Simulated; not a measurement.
# Cl2B2N2H10, revPBE: a self-consistent calculation at fixed positions

Program: an electronic-structure code (development build), plane waves with its own PAW datasets. The cell is strained, with displaced atoms. It was generated, and needn't be a real material.

## Input

Lengths are in Å, energies in eV and positions fractional. Keys for the starting density, mixing and convergence are left out.

```yaml
crystal:
  lattice:
    - [3.417807, 3.000987, -0.071653]
    - [3.425604, -3.009811, -0.018294]
    - [0.111263, 0.074695, -8.267122]
  atoms:
    - { symbol: Cl, position: [0.659189, 0.346796, 0.157316] }
    - { symbol: Cl, position: [0.342353, 0.656926, 0.651648] }
    - { symbol: B, position: [0.853223, 0.141055, 0.97417] }
    - { symbol: B, position: [0.147549, 0.857348, 0.47966] }
    - { symbol: "N", position: [0.105091, 0.897347, 0.044926] }
    - { symbol: "N", position: [0.893213, 0.105234, 0.546488] }
    - { symbol: H, position: [0.973391, 0.317898, 0.908065] }
    - { symbol: H, position: [0.027065, 0.683679, 0.405302] }
    - { symbol: H, position: [0.683699, 0.027958, 0.910993] }
    - { symbol: H, position: [0.312672, 0.971873, 0.407656] }
    - { symbol: H, position: [0.213045, 0.785218, 0.951286] }
    - { symbol: H, position: [0.789138, 0.212287, 0.451984] }
    - { symbol: H, position: [0.013752, 0.7433, 0.114655] }
    - { symbol: H, position: [0.990417, 0.254023, 0.616747] }
    - { symbol: H, position: [0.262022, 0.989694, 0.11803] }
    - { symbol: H, position: [0.739937, 0.010632, 0.615084] }
kpoints:
  mp_grid: { grid: [4, 4, 2], shift: [0.5, 0.5, 0.5] }
magnetization:
  spin_polarized: false
scf:
  occupations: { method: fermi_dirac, width: 0.0355 }
  lower_state_search: "off"
hamiltonian:
  pseudopotentials: { kind: paw }
  xc: revpbe
basis:
  ecutwfc: 420
```

## Result

- Free energy: -3414.7834 eV per cell, -213.4240 eV per atom (its zero depends on the PAW datasets)
- Energy extrapolated to zero smearing: -3414.7834 eV per cell
- Valence electrons: 40
- k-points at the start of the run: 16
- Spin: not polarised

Electrons near each atom are the smooth valence density's integral over a sphere (radii in Å: Cl 1.28, B 1.15, N 1.02, H 0.66). The spheres may overlap, only waves up to 11 Å⁻¹ are summed, and the values aren't ionic charges.

| Atom | Electrons |
|---|---|
| Cl 1 | 6.31 |
| Cl 2 | 6.34 |
| B 3 | 3.70 |
| B 4 | 3.74 |
| N 5 | 5.54 |
| N 6 | 5.58 |
| H 7 | 0.85 |
| H 8 | 0.81 |
| H 9 | 0.87 |
| H 10 | 0.88 |
| H 11 | 0.97 |
| H 12 | 0.95 |
| H 13 | 0.94 |
| H 14 | 0.90 |
| H 15 | 0.84 |
| H 16 | 0.95 |

Long-wave Fourier components of the smooth valence density, as its integral over the cell times exp(-iG·r), in electrons:

| h k l | d, Å | Re | Im |
|---|---|---|---|
| 0 0 1 | 8.264 | -0.18 | -0.04 |
| 0 1 0 | 4.522 | 6.19 | 0.04 |
| 1 0 0 | 4.509 | 6.20 | 0.03 |
| 0 0 2 | 4.132 | 9.85 | -11.2 |
| 1 0 1 | 4.011 | 3.25 | 2.10 |
| 0 1 1 | 3.974 | -3.00 | -1.74 |
| 0 1 -1 | 3.960 | 3.07 | -2.08 |
| 1 0 -1 | 3.907 | -2.93 | 1.85 |
| 1 1 0 | 3.421 | 19.5 | -0.15 |
| 1 1 1 | 3.191 | -0.29 | -0.04 |
| 1 1 -1 | 3.131 | 0.01 | -0.05 |
| 1 0 2 | 3.094 | 8.30 | 1.09 |
| 0 1 2 | 3.057 | 8.57 | 1.47 |
| 0 1 -2 | 3.044 | 8.31 | -1.06 |

This state isn't known to be the ground state.
